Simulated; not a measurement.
# F6KZr2Mn, PBEsol: a self-consistent calculation at fixed positions

Program: an electronic-structure code (development build), plane waves with its own PAW datasets. The cell is a known structure type with other elements put in, at an estimated volume. It was generated, and needn't be a real material.

## Input

Lengths are in Å, energies in eV and positions fractional. Keys for the starting density, mixing and convergence are left out.

```yaml
crystal:
  lattice:
    - [0.0, 4.282326, 4.282326]
    - [4.282326, 0.0, 4.282326]
    - [4.282326, 4.282326, 0.0]
  atoms:
    - { symbol: F, position: [0.773, 0.227, 0.227] }
    - { symbol: F, position: [0.227, 0.773, 0.227] }
    - { symbol: F, position: [0.227, 0.773, 0.773] }
    - { symbol: F, position: [0.773, 0.227, 0.773] }
    - { symbol: F, position: [0.227, 0.227, 0.773] }
    - { symbol: F, position: [0.773, 0.773, 0.227] }
    - { symbol: K, position: [0.5, 0.5, 0.5] }
    - { symbol: Zr, position: [0.25, 0.25, 0.25] }
    - { symbol: Zr, position: [0.75, 0.75, 0.75] }
    - { symbol: Mn, position: [0.0, 0.0, 0.0], spin: 4.5 }
kpoints:
  mp_grid: { grid: [4, 4, 4], shift: [0.0, 0.0, 0.0] }
magnetization:
  spin_polarized: true
  magnetic_field: 74.86
scf:
  occupations: { method: fermi_dirac, width: 0.0162 }
hamiltonian:
  pseudopotentials: { kind: paw }
  xc: pbesol
basis:
  ecutwfc: 420
```

## Result

- Free energy: -18442.3075 eV per cell, -1844.2308 eV per atom (its zero depends on the PAW datasets)
- Energy extrapolated to zero smearing: -18442.3042 eV per cell
- Valence electrons: 90
- k-points at the start of the run: 8
- Spin: collinear
- Total spin moment of the cell: about 10.0 μB

Electrons near each atom are the smooth valence density's integral over a sphere (radii in Å: F 0.96, K 1.40, Zr 1.40, Mn 1.40). The spheres may overlap, only waves up to 11 Å⁻¹ are summed, and the values aren't ionic charges. The spin moments are the program's own, from other spheres that don't overlap.

| Atom | Electrons | Spin moment, μB |
|---|---|---|
| F 1 | 6.69 | 0.07 |
| F 2 | 6.69 | 0.07 |
| F 3 | 6.69 | 0.07 |
| F 4 | 6.69 | 0.07 |
| F 5 | 6.69 | 0.07 |
| F 6 | 6.69 | 0.07 |
| K 7 | 8.14 | 0.02 |
| Zr 8 | 9.72 | 1.65 |
| Zr 9 | 9.72 | 1.65 |
| Mn 10 | 15.21 | 3.71 |

Long-wave Fourier components of the smooth valence density, as its integral over the cell times exp(-iG·r), in electrons:

| h k l | d, Å | Re | Im |
|---|---|---|---|
| 0 0 1 | 4.945 | 11.2 | 0.00 |
| 0 1 0 | 4.945 | 11.2 | 0.00 |
| 1 0 0 | 4.945 | 11.2 | 0.00 |
| 1 1 1 | 4.945 | 11.2 | 0.00 |
| 0 1 1 | 4.282 | 15.7 | 0.00 |
| 1 0 1 | 4.282 | 15.7 | 0.00 |
| 1 1 0 | 4.282 | 15.7 | 0.00 |
| 0 1 -1 | 3.028 | 17.3 | 0.00 |
| 1 0 -1 | 3.028 | 17.3 | 0.00 |
| 1 1 2 | 3.028 | 17.3 | 0.00 |
| 1 2 1 | 3.028 | 17.3 | 0.00 |
| 1 -1 0 | 3.028 | 17.3 | 0.00 |
| 2 1 1 | 3.028 | 17.3 | 0.00 |
| 0 1 2 | 2.582 | 3.70 | 0.00 |

This state isn't known to be the ground state.
